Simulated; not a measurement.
# B2I6, r2SCAN: a self-consistent calculation at fixed positions

Program: an electronic-structure code (development build), plane waves with its own PAW datasets. The cell is strained, with displaced atoms. It was generated, and needn't be a real material.

## Input

Lengths are in Å, energies in eV and positions fractional. Keys for the starting density, mixing and convergence are left out.

```yaml
crystal:
  lattice:
    - [3.527361, 6.236933, 0.093425]
    - [-3.682263, 6.326366, 0.085842]
    - [0.00787, 0.107419, 7.462607]
  atoms:
    - { symbol: B, position: [0.648879, 0.616611, 0.242863] }
    - { symbol: B, position: [0.339922, 0.34336, 0.757045] }
    - { symbol: I, position: [0.309547, 0.002585, 0.270263] }
    - { symbol: I, position: [0.043221, 0.312529, 0.751608] }
    - { symbol: I, position: [0.688585, 0.366457, 0.225697] }
    - { symbol: I, position: [0.655096, 0.083537, 0.750064] }
    - { symbol: I, position: [0.942397, 0.72574, 0.260108] }
    - { symbol: I, position: [0.329414, 0.638241, 0.776319] }
kpoints:
  mp_grid: { grid: [3, 3, 3], shift: [0.5, 0.0, 0.0] }
magnetization:
  spin_polarized: false
scf:
  occupations: { method: fermi_dirac }
  lower_state_search: "off"
hamiltonian:
  pseudopotentials: { kind: paw }
  xc: r2scan
basis:
  ecutwfc: 500
```

## Result

- Free energy: -45478.2884 eV per cell, -5684.7861 eV per atom (its zero depends on the PAW datasets)
- Energy extrapolated to zero smearing: -45478.2884 eV per cell
- Valence electrons: 108
- k-points at the start of the run: 14
- Spin: not polarised

Electrons near each atom are the smooth valence density's integral over a sphere (radii in Å: B 1.15, I 1.40). The spheres may overlap, only waves up to 11 Å⁻¹ are summed, and the values aren't ionic charges.

| Atom | Electrons |
|---|---|
| B 1 | 2.97 |
| B 2 | 2.70 |
| I 3 | 15.00 |
| I 4 | 15.08 |
| I 5 | 15.48 |
| I 6 | 15.16 |
| I 7 | 15.00 |
| I 8 | 15.15 |

Long-wave Fourier components of the smooth valence density, as its integral over the cell times exp(-iG·r), in electrons:

| h k l | d, Å | Re | Im |
|---|---|---|---|
| 0 0 1 | 7.460 | 2.30 | 0.12 |
| 0 1 0 | 6.319 | -2.73 | -6.58 |
| 1 1 0 | 6.278 | 3.82 | 0.11 |
| 1 0 0 | 6.185 | -0.84 | 0.16 |
| 1 1 1 | 4.873 | -9.59 | 2.96 |
| 0 1 1 | 4.851 | 11.0 | -5.10 |
| 1 0 1 | 4.801 | 10.1 | -2.38 |
| 0 1 -1 | 4.793 | -20.1 | 3.47 |
| 1 1 -1 | 4.737 | 19.5 | -1.94 |
| 1 0 -1 | 4.724 | -13.9 | 4.72 |
| 0 0 2 | 3.730 | -72.6 | 5.00 |
| 1 2 0 | 3.659 | -31.3 | 5.22 |
| 1 -1 0 | 3.604 | -19.6 | -5.68 |
| 2 1 0 | 3.581 | -36.6 | 2.32 |

This state isn't known to be the ground state.
